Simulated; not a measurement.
# Al2Th, r2SCAN: a self-consistent calculation at fixed positions

Program: an electronic-structure code (development build), plane waves with its own PAW datasets. The cell is strained, with displaced atoms. It was generated, and needn't be a real material.

## Input

Lengths are in Å, energies in eV and positions fractional. Keys for the starting density, mixing and convergence are left out.

```yaml
crystal:
  lattice:
    - [4.199928, -0.062987, 0.005643]
    - [-2.154512, 3.839827, -0.052366]
    - [0.005352, -0.054262, 4.099759]
  atoms:
    - { symbol: Al, position: [0.315437, 0.653419, 0.500439] }
    - { symbol: Al, position: [0.633301, 0.318333, 0.487984] }
    - { symbol: Th, position: [0.982779, 0.07791, 0.981121] }
kpoints:
  mp_grid: { grid: [5, 5, 5], shift: [0.5, 0.0, 0.5] }
magnetization:
  spin_polarized: false
scf:
  occupations: { method: fermi_dirac }
  lower_state_search: "off"
hamiltonian:
  pseudopotentials: { kind: paw }
  xc: r2scan
basis:
  ecutwfc: 500
```

## Result

- Free energy: -14326.2187 eV per cell, -4775.4062 eV per atom (its zero depends on the PAW datasets)
- Energy extrapolated to zero smearing: -14326.2081 eV per cell
- Valence electrons: 18
- k-points at the start of the run: 63
- Spin: not polarised

Electrons near each atom are the smooth valence density's integral over a sphere (radii in Å: Al 1.40, Th 1.40). The spheres may overlap, only waves up to 11 Å⁻¹ are summed, and the values aren't ionic charges.

| Atom | Electrons |
|---|---|
| Al 1 | 2.41 |
| Al 2 | 2.43 |
| Th 3 | 8.54 |

Long-wave Fourier components of the smooth valence density, as the integral over the cell of the density times exp(-iG·r), in electrons:

| h k l | d, Å | Re | Im |
|---|---|---|---|
| 0 0 1 | 4.099 | 3.65 | 0.66 |
| 0 1 0 | 3.806 | 3.83 | -2.81 |
| 1 -1 0 | 3.723 | 3.51 | 3.04 |
| 1 0 0 | 3.632 | 4.13 | 0.39 |
| 0 1 -1 | 2.826 | 3.09 | -1.79 |
| 1 -1 1 | 2.776 | 2.63 | 2.03 |
| 0 1 1 | 2.753 | 3.13 | -1.02 |
| 1 -1 -1 | 2.736 | 2.96 | 1.35 |
| 1 0 -1 | 2.733 | 3.29 | 0.02 |
| 1 0 1 | 2.704 | 3.14 | 0.71 |
| 1 -2 0 | 2.200 | 0.58 | 1.40 |
| 1 1 0 | 2.144 | 1.11 | -0.58 |
| 2 -1 0 | 2.099 | 0.73 | 0.78 |
| 0 0 2 | 2.049 | 0.87 | 0.25 |

This state isn't known to be the ground state.
